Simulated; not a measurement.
# FeO3Ba, a composed functional: a self-consistent calculation at fixed positions

Program: an electronic-structure code (development build), plane waves with its own PAW datasets. The cell is strained, with displaced atoms. It was generated, and needn't be a real material.

## Input

Lengths are in Å, energies in eV and positions fractional. Keys for the starting density, mixing and convergence are left out.

```yaml
crystal:
  lattice:
    - [4.002496, 0.026289, -0.012997]
    - [0.026289, 3.975608, -0.014411]
    - [-0.012997, -0.014411, 3.986996]
  atoms:
    - { symbol: Fe, position: [0.497011, 0.508426, 0.506527], spin: 4.0 }
    - { symbol: O, position: [0.487748, 0.489662, 0.992225] }
    - { symbol: O, position: [0.994905, 0.495681, 0.522143] }
    - { symbol: O, position: [0.478402, 0.991952, 0.501039] }
    - { symbol: Ba, position: [0.995001, 0.030067, 0.002385] }
kpoints:
  mp_grid: { grid: [3, 3, 3], shift: [0, 0, 0] }
magnetization:
  spin_polarized: true
scf:
  occupations: { method: gaussian, width: 0.0129 }
hamiltonian:
  pseudopotentials: { kind: paw }
  xc:
    exchange: hjs_pbesol
    correlation: pbesol
    exx: { coeff: 0.307, omega: 0.155 }
basis:
  ecutwfc: 420
```

## Result

The hybrid ran on the mesh above. Its free energy and density were then corrected to a 5×5×5 mesh, by adding the change that a PBEsol run showed between the two meshes.

- Free energy: -12047.1344 eV per cell, -2409.4269 eV per atom (its zero depends on the PAW datasets)
- Valence electrons: 44
- k-points at the start of the run: 14
- Spin: collinear
- Total spin moment of the cell: about 4.1 μB

Electrons near each atom are the smooth valence density's integral over a sphere (radii in Å: Fe 1.40, O 0.95, Ba 1.40). The spheres may overlap, only waves up to 11 Å⁻¹ are summed, and the values aren't ionic charges. The spin moments are the program's own, from other spheres that don't overlap.

| Atom | Electrons | Spin moment, μB |
|---|---|---|
| Fe 1 | 15.88 | 3.69 |
| O 2 | 5.67 | -0.01 |
| O 3 | 5.67 | -0.01 |
| O 4 | 5.67 | 0.00 |
| Ba 5 | 7.42 | 0.01 |

Long-wave Fourier components of the smooth valence density, as the integral over the cell of the density times exp(-iG·r), in electrons:

| h k l | d, Å | Re | Im |
|---|---|---|---|
| 1 0 0 | 4.002 | -12.4 | -1.00 |
| 0 0 1 | 3.987 | -12.4 | 1.45 |
| 0 1 0 | 3.975 | -12.6 | -0.52 |
| 1 1 0 | 2.839 | 9.41 | -1.31 |
| 1 0 -1 | 2.834 | 9.39 | 0.54 |
| 0 1 -1 | 2.825 | 9.28 | -0.26 |
| 1 0 1 | 2.816 | 9.35 | 0.28 |
| 0 1 1 | 2.805 | 9.21 | -2.79 |
| 1 -1 0 | 2.802 | 9.20 | 1.09 |
| 1 1 -1 | 2.323 | 3.15 | 1.44 |
| 1 1 1 | 2.302 | 3.08 | 1.46 |
| 1 -1 1 | 2.293 | 3.10 | 0.08 |
| 1 -1 -1 | 2.292 | 3.13 | 0.05 |
| 2 0 0 | 2.001 | 18.1 | 1.82 |

This state isn't known to be the ground state. The atoms' spin moments are those before the correction to the finer mesh. A hybrid can settle in a wrong state on a partly filled d or f shell, so these values are doubtful.
